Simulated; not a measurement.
# SrGeO3, PBE: a self-consistent calculation at fixed positions

Program: an electronic-structure code (development build), plane waves with its own PAW datasets. The cell is a slab in vacuum. It was generated, and needn't be a real material.

## Input

Lengths are in Å, energies in eV and positions fractional. Keys for the starting density, mixing and convergence are left out.

```yaml
crystal:
  lattice:
    - [3.891582, 0.0, 0.0]
    - [-0.067817, 3.776815, 0.0]
    - [0.0, 0.0, 17.23990746]
  atoms:
    - { symbol: Sr, position: [0.983258, 0.95993, 0.44159757] }
    - { symbol: Ge, position: [0.442675, 0.446959, 0.55660831] }
    - { symbol: O, position: [0.464231, 0.504986, 0.44213196] }
    - { symbol: O, position: [0.937502, 0.465479, 0.55545821] }
    - { symbol: O, position: [0.45253, 0.981148, 0.55840244] }
kpoints:
  mp_grid: { grid: [5, 5, 1], shift: [0.5, 0.5, 0.0] }
magnetization:
  spin_polarized: false
scf:
  occupations: { method: fermi_dirac }
hamiltonian:
  pseudopotentials: { kind: paw }
  xc: pbe
basis:
  ecutwfc: 420
efield:
  axis: 3
  dipole_correction: true
```

## Result

- Free energy: -9542.7069 eV per cell, -1908.5414 eV per atom (its zero depends on the PAW datasets)
- Energy extrapolated to zero smearing: -9542.7012 eV per cell
- Valence electrons: 42
- k-points at the start of the run: 13
- Spin: not polarised

Electrons near each atom are the smooth valence density's integral over a sphere (radii in Å: Sr 1.40, Ge 1.40, O 0.95). The spheres may overlap, only waves up to 11 Å⁻¹ are summed, and the values aren't ionic charges.

| Atom | Electrons |
|---|---|
| Sr 1 | 8.03 |
| Ge 2 | 13.82 |
| O 3 | 5.61 |
| O 4 | 5.65 |
| O 5 | 5.72 |

Long-wave Fourier components of the smooth valence density, as its integral over the cell times exp(-iG·r), in electrons:

| h k l | d, Å | Re | Im |
|---|---|---|---|
| 0 0 1 | 17.240 | -38.7 | 3.44 |
| 0 0 2 | 8.620 | 29.8 | -6.44 |
| 0 0 3 | 5.747 | -17.5 | 8.57 |
| 0 0 4 | 4.310 | 4.43 | -9.58 |
| 1 0 0 | 3.891 | -9.22 | -3.82 |
| 1 0 1 | 3.796 | 9.51 | -0.19 |
| 1 0 -1 | 3.796 | 7.64 | 7.27 |
| 0 1 0 | 3.777 | -9.30 | -2.32 |
| 0 1 1 | 3.689 | 10.6 | -1.17 |
| 0 1 -1 | 3.689 | 6.82 | 5.53 |
| 1 0 2 | 3.546 | -8.48 | 3.99 |
| 1 0 -2 | 3.546 | -5.07 | -9.51 |
| 0 1 2 | 3.459 | -10.5 | 4.32 |
| 0 1 -2 | 3.459 | -3.63 | -7.88 |

This state isn't known to be the ground state.
